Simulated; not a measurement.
# SrAs4Rh6, PBE: a self-consistent calculation at fixed positions

Program: an electronic-structure code (development build), plane waves with its own PAW datasets. The cell is strained, with displaced atoms. It was generated, and needn't be a real material.

## Input

Lengths are in Å, energies in eV and positions fractional. Keys for the starting density, mixing and convergence are left out.

```yaml
crystal:
  lattice:
    - [7.175826, -0.001357, -0.186377]
    - [-3.589088, 6.256417, 0.131692]
    - [-0.098769, 0.023561, 3.779404]
  atoms:
    - { symbol: Sr, position: [0.999861, 0.985012, 0.005505] }
    - { symbol: As, position: [0.80355, 0.191002, 0.529403] }
    - { symbol: As, position: [0.373134, 0.194389, 0.517479] }
    - { symbol: As, position: [0.808425, 0.60314, 0.489038] }
    - { symbol: Rh, position: [0.532628, 0.449937, 0.999026] }
    - { symbol: Rh, position: [0.928264, 0.471096, 0.022749] }
    - { symbol: Rh, position: [0.53158, 0.07495, 0.975266] }
    - { symbol: As, position: [0.340381, 0.666784, 0.015543] }
    - { symbol: Rh, position: [0.190144, 0.797478, 0.501059] }
    - { symbol: Rh, position: [0.593113, 0.793951, 0.478253] }
    - { symbol: Rh, position: [0.196218, 0.389396, 0.465182] }
kpoints:
  mp_grid: { grid: [3, 3, 5], shift: [0.0, 0.5, 0.0] }
magnetization:
  spin_polarized: false
scf:
  occupations: { method: fermi_dirac }
  lower_state_search: "off"
hamiltonian:
  pseudopotentials: { kind: paw }
  xc: pbe
basis:
  ecutwfc: 420
```

## Result

- Free energy: -61391.8544 eV per cell, -5581.0777 eV per atom (its zero depends on the PAW datasets)
- Energy extrapolated to zero smearing: -61391.7755 eV per cell
- Valence electrons: 172
- k-points at the start of the run: 23
- Spin: not polarised

Electrons near each atom are the smooth valence density's integral over a sphere (radii in Å: Sr 1.40, As 1.40, Rh 1.40). The spheres may overlap, only waves up to 11 Å⁻¹ are summed, and the values aren't ionic charges.

| Atom | Electrons |
|---|---|
| Sr 1 | 8.26 |
| As 2 | 14.43 |
| As 3 | 14.66 |
| As 4 | 14.59 |
| Rh 5 | 16.52 |
| Rh 6 | 16.52 |
| Rh 7 | 16.48 |
| As 8 | 14.66 |
| Rh 9 | 16.52 |
| Rh 10 | 16.51 |
| Rh 11 | 16.56 |

Long-wave Fourier components of the smooth valence density, as its integral over the cell times exp(-iG·r), in electrons:

| h k l | d, Å | Re | Im |
|---|---|---|---|
| 0 1 0 | 6.255 | -18.7 | 0.42 |
| 1 0 0 | 6.220 | -17.3 | -3.06 |
| 1 -1 0 | 6.220 | -16.8 | -1.60 |
| 0 0 1 | 3.775 | -16.6 | -2.92 |
| 1 1 0 | 3.605 | -6.67 | 0.08 |
| 1 -2 0 | 3.604 | -4.60 | 3.25 |
| 2 -1 0 | 3.584 | -6.46 | -5.39 |
| 1 -1 -1 | 3.303 | -13.7 | -1.90 |
| 1 0 -1 | 3.285 | -8.79 | 6.38 |
| 0 1 1 | 3.250 | -4.40 | 3.95 |
| 0 1 -1 | 3.215 | -13.5 | -9.22 |
| 1 0 1 | 3.173 | -13.1 | 0.55 |
| 1 -1 1 | 3.156 | -5.69 | -6.35 |
| 0 2 0 | 3.128 | -3.92 | -6.92 |

This state isn't known to be the ground state.
